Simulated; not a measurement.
# Zr4Ru8, PBE: a self-consistent calculation at fixed positions

Program: an electronic-structure code (development build), plane waves with its own PAW datasets. The cell is a slab in vacuum. It was generated, and needn't be a real material.

## Input

Lengths are in Å, energies in eV and positions fractional. Keys for the starting density, mixing and convergence are left out.

```yaml
crystal:
  lattice:
    - [5.080658, 0.0, 0.0]
    - [-0.108904, 8.270659, 0.0]
    - [0.0, 0.0, 16.287825]
  atoms:
    - { symbol: Zr, position: [0.238785, 0.046683, 0.227457] }
    - { symbol: Zr, position: [0.251954, 0.553799, 0.049491] }
    - { symbol: Zr, position: [0.245454, 0.439695, 0.225261] }
    - { symbol: Zr, position: [0.25644, 0.950469, 0.045367] }
    - { symbol: Ru, position: [0.502842, 0.246542, 0.088414] }
    - { symbol: Ru, position: [0.49857, 0.752327, 0.18029] }
    - { symbol: Ru, position: [0.759194, 0.242452, 0.227028] }
    - { symbol: Ru, position: [0.999391, 0.754757, 0.181699] }
    - { symbol: Ru, position: [0.986403, 0.241362, 0.092482] }
    - { symbol: Ru, position: [0.742981, 0.749783, 0.046255] }
    - { symbol: Ru, position: [0.747582, 0.002694, 0.1401] }
    - { symbol: Ru, position: [0.756843, 0.502155, 0.133578] }
kpoints:
  mp_grid: { grid: [4, 2, 1], shift: [0.0, 0.0, 0.0] }
magnetization:
  spin_polarized: false
scf:
  occupations: { method: fermi_dirac }
  lower_state_search: "off"
hamiltonian:
  pseudopotentials: { kind: paw }
  xc: pbe
basis:
  ecutwfc: 420
```

## Result

- Free energy: -63756.2899 eV per cell, -5313.0242 eV per atom (its zero depends on the PAW datasets)
- Energy extrapolated to zero smearing: -63756.0137 eV per cell
- Valence electrons: 176
- k-points at the start of the run: 6
- Spin: not polarised

Electrons near each atom are the smooth valence density's integral over a sphere (radii in Å: Zr 1.40, Ru 1.40). The spheres may overlap, only waves up to 11 Å⁻¹ are summed, and the values aren't ionic charges.

| Atom | Electrons |
|---|---|
| Zr 1 | 9.98 |
| Zr 2 | 9.97 |
| Zr 3 | 9.93 |
| Zr 4 | 9.95 |
| Ru 5 | 15.34 |
| Ru 6 | 15.38 |
| Ru 7 | 15.28 |
| Ru 8 | 15.37 |
| Ru 9 | 15.44 |
| Ru 10 | 15.26 |
| Ru 11 | 15.58 |
| Ru 12 | 15.43 |

Long-wave Fourier components of the smooth valence density, as its integral over the cell times exp(-iG·r), in electrons:

| h k l | d, Å | Re | Im |
|---|---|---|---|
| 0 0 1 | 16.288 | 103 | -119 |
| 0 1 0 | 8.271 | 2.85 | -0.24 |
| 0 0 2 | 8.144 | -15.7 | -110 |
| 0 1 1 | 7.374 | -3.38 | 2.44 |
| 0 1 -1 | 7.374 | 5.16 | 7.16 |
| 0 1 2 | 5.803 | -0.53 | 5.43 |
| 0 1 -2 | 5.803 | -2.96 | 7.33 |
| 0 0 3 | 5.429 | -46.4 | -30.1 |
| 1 0 0 | 5.080 | 0.93 | 18.6 |
| 1 0 1 | 4.850 | 13.6 | 11.1 |
| 1 0 -1 | 4.850 | -15.3 | 14.9 |
| 0 1 3 | 4.539 | -2.26 | 0.18 |
| 0 1 -3 | 4.539 | 0.14 | -3.37 |
| 1 -1 0 | 4.354 | -1.17 | 1.98 |

This state isn't known to be the ground state.
